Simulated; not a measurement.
# ErRh3B2, PBE: a self-consistent calculation at fixed positions

Program: an electronic-structure code (development build), plane waves with its own PAW datasets. The cell matches entry 1510670 of the Crystallography Open Database, at 0.975 times its volume per atom.

## Input

Lengths are in Å, energies in eV and positions fractional. Keys for the starting density, mixing and convergence are left out.

```yaml
crystal:
  lattice:
    - [2.656504, 4.586164, 0.0]
    - [2.656504, -4.586164, 0.0]
    - [0.018761, 0.0, -3.070935]
  atoms:
    - { symbol: Er, position: [0.0, 0.0, 0.0] }
    - { symbol: Rh, position: [0.5, 0.5, 0.5] }
    - { symbol: Rh, position: [0.5, 0.0, 0.5] }
    - { symbol: Rh, position: [0.0, 0.5, 0.5] }
    - { symbol: B, position: [0.336, 0.664, 0.0] }
    - { symbol: B, position: [0.664, 0.336, 0.0] }
kpoints:
  mp_grid: { grid: [4, 4, 6], shift: [0.0, 0.0, 0.5] }
magnetization:
  spin_polarized: false
scf:
  occupations: { method: fermi_dirac }
  lower_state_search: "off"
hamiltonian:
  pseudopotentials: { kind: paw }
  xc: pbe
basis:
  ecutwfc: 420
```

## Result

- Free energy: -31610.3273 eV per cell, -5268.3879 eV per atom (its zero depends on the PAW datasets)
- Energy extrapolated to zero smearing: -31610.0181 eV per cell
- Valence electrons: 79
- k-points at the start of the run: 30
- Spin: not polarised

Electrons near each atom are the smooth valence density's integral over a sphere (radii in Å: Er 1.40, Rh 1.40, B 1.15). The spheres may overlap, only waves up to 11 Å⁻¹ are summed, and the values aren't ionic charges.

| Atom | Electrons |
|---|---|
| Er 1 | 20.13 |
| Rh 2 | 16.84 |
| Rh 3 | 16.78 |
| Rh 4 | 16.78 |
| B 5 | 3.15 |
| B 6 | 3.15 |

Long-wave Fourier components of the smooth valence density, as its integral over the cell times exp(-iG·r), in electrons:

| h k l | d, Å | Re | Im |
|---|---|---|---|
| 0 1 0 | 4.597 | 1.98 | 0.00 |
| 1 0 0 | 4.597 | 1.98 | 0.00 |
| 1 -1 0 | 4.586 | 2.17 | 0.00 |
| 0 0 1 | 3.071 | -15.1 | 0.00 |
| 1 1 0 | 2.656 | 5.80 | 0.00 |
| 2 -1 0 | 2.650 | 5.79 | 0.00 |
| 1 -2 0 | 2.650 | 5.79 | 0.00 |
| 0 1 1 | 2.560 | 21.1 | 0.00 |
| 1 0 1 | 2.560 | 21.1 | 0.00 |
| 1 -1 1 | 2.552 | 21.2 | 0.00 |
| 1 -1 -1 | 2.552 | 21.2 | 0.00 |
| 0 1 -1 | 2.547 | 21.0 | 0.00 |
| 1 0 -1 | 2.547 | 21.0 | 0.00 |
| 0 2 0 | 2.299 | 35.3 | 0.00 |

This state isn't known to be the ground state.
